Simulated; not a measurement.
# Li2AgSn, PBE: a self-consistent calculation at fixed positions

Program: an electronic-structure code (development build), plane waves with its own PAW datasets. The cell is a known structure type with other elements put in, at an estimated volume. It was generated, and needn't be a real material.

## Input

Lengths are in Å, energies in eV and positions fractional. Keys for the starting density, mixing and convergence are left out.

```yaml
crystal:
  lattice:
    - [0.0, 3.281983, 3.281983]
    - [3.281983, 0.0, 3.281983]
    - [3.281983, 3.281983, 0.0]
  atoms:
    - { symbol: Li, position: [0.25, 0.25, 0.25] }
    - { symbol: Ag, position: [0.75, 0.75, 0.75] }
    - { symbol: Sn, position: [0.0, 0.0, 0.0] }
    - { symbol: Li, position: [0.5, 0.5, 0.5] }
kpoints:
  mp_grid: { grid: [5, 5, 5], shift: [0.0, 0.0, 0.0] }
magnetization:
  spin_polarized: false
scf:
  occupations: { method: fermi_dirac }
  lower_state_search: "off"
hamiltonian:
  pseudopotentials: { kind: paw }
  xc: pbe
basis:
  ecutwfc: 420
```

## Result

- Free energy: -14025.6955 eV per cell, -3506.4239 eV per atom (its zero depends on the PAW datasets)
- Energy extrapolated to zero smearing: -14025.6767 eV per cell
- Valence electrons: 39
- k-points at the start of the run: 10
- Spin: not polarised

Electrons near each atom are the smooth valence density's integral over a sphere (radii in Å: Li 1.40, Ag 1.40, Sn 1.40). The spheres may overlap, only waves up to 11 Å⁻¹ are summed, and the values aren't ionic charges.

| Atom | Electrons |
|---|---|
| Li 1 | 2.72 |
| Ag 2 | 18.11 |
| Sn 3 | 12.30 |
| Li 4 | 2.66 |

Long-wave Fourier components of the smooth valence density, as its integral over the cell times exp(-iG·r), in electrons:

| h k l | d, Å | Re | Im |
|---|---|---|---|
| 0 0 1 | 3.790 | 7.63 | 12.5 |
| 0 1 0 | 3.790 | 7.63 | 12.5 |
| 1 0 0 | 3.790 | 7.63 | 12.5 |
| 1 1 1 | 3.790 | 7.63 | -12.5 |
| 0 1 1 | 3.282 | -4.63 | 0.00 |
| 1 0 1 | 3.282 | -4.63 | 0.00 |
| 1 1 0 | 3.282 | -4.63 | 0.00 |
| 0 1 -1 | 2.321 | 19.4 | 0.00 |
| 1 0 -1 | 2.321 | 19.4 | 0.00 |
| 1 1 2 | 2.321 | 19.4 | 0.00 |
| 1 2 1 | 2.321 | 19.4 | 0.00 |
| 1 -1 0 | 2.321 | 19.4 | 0.00 |
| 2 1 1 | 2.321 | 19.4 | 0.00 |
| 0 1 2 | 1.979 | 3.63 | -6.71 |

This state isn't known to be the ground state.
